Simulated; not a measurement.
# F6AsK, PBE with spin-orbit coupling: a self-consistent calculation at fixed positions

Program: an electronic-structure code (development build), plane waves with its own PAW datasets. The cell is strained, with displaced atoms. It was generated, and needn't be a real material.

## Input

Lengths are in Å, energies in eV and positions fractional. Keys for the starting density, mixing and convergence are left out.

```yaml
crystal:
  lattice:
    - [3.736178, 2.14571, 2.45187]
    - [-3.721344, 2.1413, 2.43314]
    - [0.003598, -4.319139, 2.470779]
  atoms:
    - { symbol: F, position: [0.26589, 0.269187, 0.899535] }
    - { symbol: F, position: [0.924233, 0.27516, 0.221923] }
    - { symbol: F, position: [0.232631, 0.894384, 0.246668] }
    - { symbol: F, position: [0.698933, 0.74481, 0.094804] }
    - { symbol: F, position: [0.061615, 0.750001, 0.792848] }
    - { symbol: F, position: [0.718039, 0.03862, 0.721742] }
    - { symbol: As, position: [0.026333, 0.016281, 0.012222] }
    - { symbol: K, position: [0.500447, 0.469511, 0.501813] }
kpoints:
  mp_grid: { grid: [4, 4, 4], shift: [0.5, 0.0, 0.0] }
magnetization:
  noncollinear: true
  spin_orbit: true
scf:
  occupations: { method: fermi_dirac }
hamiltonian:
  pseudopotentials: { kind: paw_fr }
  xc: pbe
basis:
  ecutwfc: 420
```

## Result

- Free energy: -11245.3612 eV per cell, -1405.6702 eV per atom (its zero depends on the PAW datasets)
- Energy extrapolated to zero smearing: -11245.3612 eV per cell
- Valence electrons: 66
- k-points at the start of the run: 32
- Spin: spinor wavefunctions, with every site's spin moment under 0.01 μB

Electrons near each atom are the smooth valence density's integral over a sphere (radii in Å: F 0.96, As 1.40, K 1.40). The spheres may overlap, only waves up to 11 Å⁻¹ are summed, and the values aren't ionic charges.

| Atom | Electrons |
|---|---|
| F 1 | 6.71 |
| F 2 | 6.75 |
| F 3 | 6.79 |
| F 4 | 6.64 |
| F 5 | 6.83 |
| F 6 | 6.66 |
| As 7 | 16.83 |
| K 8 | 7.80 |

Long-wave Fourier components of the smooth valence density, as its integral over the cell times exp(-iG·r), in electrons:

| h k l | d, Å | Re | Im |
|---|---|---|---|
| 0 0 1 | 4.876 | 17.6 | -0.85 |
| 1 0 0 | 4.855 | 13.4 | -1.61 |
| 0 1 0 | 4.831 | 14.6 | 0.10 |
| 1 0 -1 | 3.732 | 17.5 | -1.23 |
| 1 -1 0 | 3.729 | 17.0 | -0.34 |
| 0 1 -1 | 3.728 | 14.4 | 0.36 |
| 1 0 1 | 3.208 | 15.5 | -4.72 |
| 0 1 1 | 3.196 | 13.8 | 1.79 |
| 1 1 0 | 3.184 | 12.1 | -0.86 |
| 1 -1 1 | 2.965 | 13.0 | 1.46 |
| 1 -1 -1 | 2.958 | 12.1 | -1.09 |
| 1 1 -1 | 2.949 | 17.7 | -0.61 |
| 1 1 1 | 2.452 | -21.2 | -7.75 |
| 0 0 2 | 2.438 | -2.18 | -2.34 |

This state isn't known to be the ground state.
